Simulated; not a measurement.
# LaFeGe3, a composed functional: a self-consistent calculation at fixed positions

Program: an electronic-structure code (development build), plane waves with its own PAW datasets. The cell is strained, with displaced atoms. It was generated, and needn't be a real material.

## Input

Lengths are in Å, energies in eV and positions fractional. Keys for the starting density, mixing and convergence are left out.

```yaml
crystal:
  lattice:
    - [-0.054584, 4.437421, 0.194648]
    - [4.564088, -0.054584, 0.081108]
    - [2.162121, 1.969116, -4.869211]
  atoms:
    - { symbol: La, position: [0.005717, 0.99842, 0.001237] }
    - { symbol: Fe, position: [0.660446, 0.672391, 0.677661] }
    - { symbol: Ge, position: [0.41853, 0.427679, 0.139418] }
    - { symbol: Ge, position: [0.755616, 0.261558, 0.484092] }
    - { symbol: Ge, position: [0.255885, 0.753085, 0.494042] }
kpoints:
  mp_grid: { grid: [4, 4, 4], shift: [0.0, 0.5, 0.0] }
magnetization:
  spin_polarized: false
scf:
  occupations: { method: fermi_dirac }
  lower_state_search: "off"
hamiltonian:
  pseudopotentials: { kind: paw }
  xc: { exchange: b88, correlation: none }
basis:
  ecutwfc: 420
```

## Result

- Free energy: -23433.3960 eV per cell, -4686.6792 eV per atom (its zero depends on the PAW datasets)
- Energy extrapolated to zero smearing: -23433.3415 eV per cell
- Valence electrons: 69
- k-points at the start of the run: 32
- Spin: not polarised

Electrons near each atom are the smooth valence density's integral over a sphere (radii in Å: La 1.40, Fe 1.40, Ge 1.40). The spheres may overlap, only waves up to 11 Å⁻¹ are summed, and the values aren't ionic charges.

| Atom | Electrons |
|---|---|
| La 1 | 8.19 |
| Fe 2 | 15.91 |
| Ge 3 | 13.02 |
| Ge 4 | 12.98 |
| Ge 5 | 13.03 |

Long-wave Fourier components of the smooth valence density, as its integral over the cell times exp(-iG·r), in electrons:

| h k l | d, Å | Re | Im |
|---|---|---|---|
| 0 0 1 | 4.990 | -15.1 | 1.73 |
| 0 1 0 | 4.209 | -10.8 | 7.00 |
| 1 0 0 | 4.184 | -10.8 | 5.57 |
| 0 1 1 | 4.090 | -12.1 | -6.18 |
| 1 0 1 | 3.917 | -10.7 | -7.48 |
| 1 -1 0 | 3.218 | 6.27 | 1.07 |
| 1 1 1 | 3.134 | 6.00 | 0.24 |
| 1 0 -1 | 2.780 | 12.1 | -7.95 |
| 1 1 0 | 2.767 | 21.7 | -3.51 |
| 1 -1 -1 | 2.752 | 23.2 | -3.93 |
| 0 1 -1 | 2.737 | 13.1 | -8.61 |
| 1 -1 1 | 2.659 | 21.8 | 3.83 |
| 0 1 2 | 2.640 | 11.7 | 6.85 |
| 1 1 2 | 2.553 | 22.6 | 4.18 |

This state isn't known to be the ground state.
